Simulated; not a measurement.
# SnSb2Mg2, r2SCAN: a self-consistent calculation at fixed positions

Program: an electronic-structure code (development build), plane waves with its own PAW datasets. The cell is a known structure type with other elements put in, then strained and with its atoms displaced. It was generated, and needn't be a real material.

## Input

Lengths are in Å, energies in eV and positions fractional. Keys for the starting density, mixing and convergence are left out.

```yaml
crystal:
  lattice:
    - [2.344392, 4.076757, 0.014616]
    - [-2.238876, 4.015837, -0.008399]
    - [0.037233, 0.005807, 7.50022]
  atoms:
    - { symbol: Sn, position: [0.032923, 0.966755, 0.959599] }
    - { symbol: Sb, position: [0.636549, 0.674628, 0.211889] }
    - { symbol: Sb, position: [0.286097, 0.322824, 0.759334] }
    - { symbol: Mg, position: [0.669829, 0.714452, 0.627165] }
    - { symbol: Mg, position: [0.321859, 0.357774, 0.391446] }
kpoints:
  mp_grid: { grid: [5, 5, 3], shift: [0.0, 0.5, 0.0] }
magnetization:
  spin_polarized: false
scf:
  occupations: { method: fermi_dirac }
  lower_state_search: "off"
hamiltonian:
  pseudopotentials: { kind: paw }
  xc: r2scan
basis:
  ecutwfc: 500
```

## Result

- Free energy: -22890.3520 eV per cell, -4578.0704 eV per atom (its zero depends on the PAW datasets)
- Energy extrapolated to zero smearing: -22890.3498 eV per cell
- Valence electrons: 64
- k-points at the start of the run: 38
- Spin: not polarised

Electrons near each atom are the smooth valence density's integral over a sphere (radii in Å: Sn 1.40, Sb 1.40, Mg 1.40). The spheres may overlap, only waves up to 11 Å⁻¹ are summed, and the values aren't ionic charges.

| Atom | Electrons |
|---|---|
| Sn 1 | 12.11 |
| Sb 2 | 13.14 |
| Sb 3 | 13.34 |
| Mg 4 | 8.95 |
| Mg 5 | 8.85 |

Long-wave Fourier components of the smooth valence density, as its integral over the cell times exp(-iG·r), in electrons:

| h k l | d, Å | Re | Im |
|---|---|---|---|
| 0 0 1 | 7.500 | 2.63 | 4.23 |
| 1 1 0 | 4.045 | -12.0 | -1.30 |
| 1 0 0 | 4.033 | -7.15 | -4.62 |
| 0 1 0 | 3.943 | -6.70 | 3.43 |
| 0 0 2 | 3.750 | -10.1 | 0.86 |
| 1 0 1 | 3.566 | 21.0 | 6.06 |
| 1 1 1 | 3.562 | 6.42 | -7.51 |
| 1 1 -1 | 3.558 | 21.8 | 0.32 |
| 1 0 -1 | 3.538 | 3.41 | -5.79 |
| 0 1 -1 | 3.501 | 3.88 | -1.16 |
| 0 1 1 | 3.478 | 20.3 | 6.86 |
| 1 0 2 | 2.759 | 28.9 | 5.89 |
| 1 1 2 | 2.752 | 0.59 | 9.64 |
| 1 1 -2 | 2.748 | 29.7 | -3.69 |

This state isn't known to be the ground state.
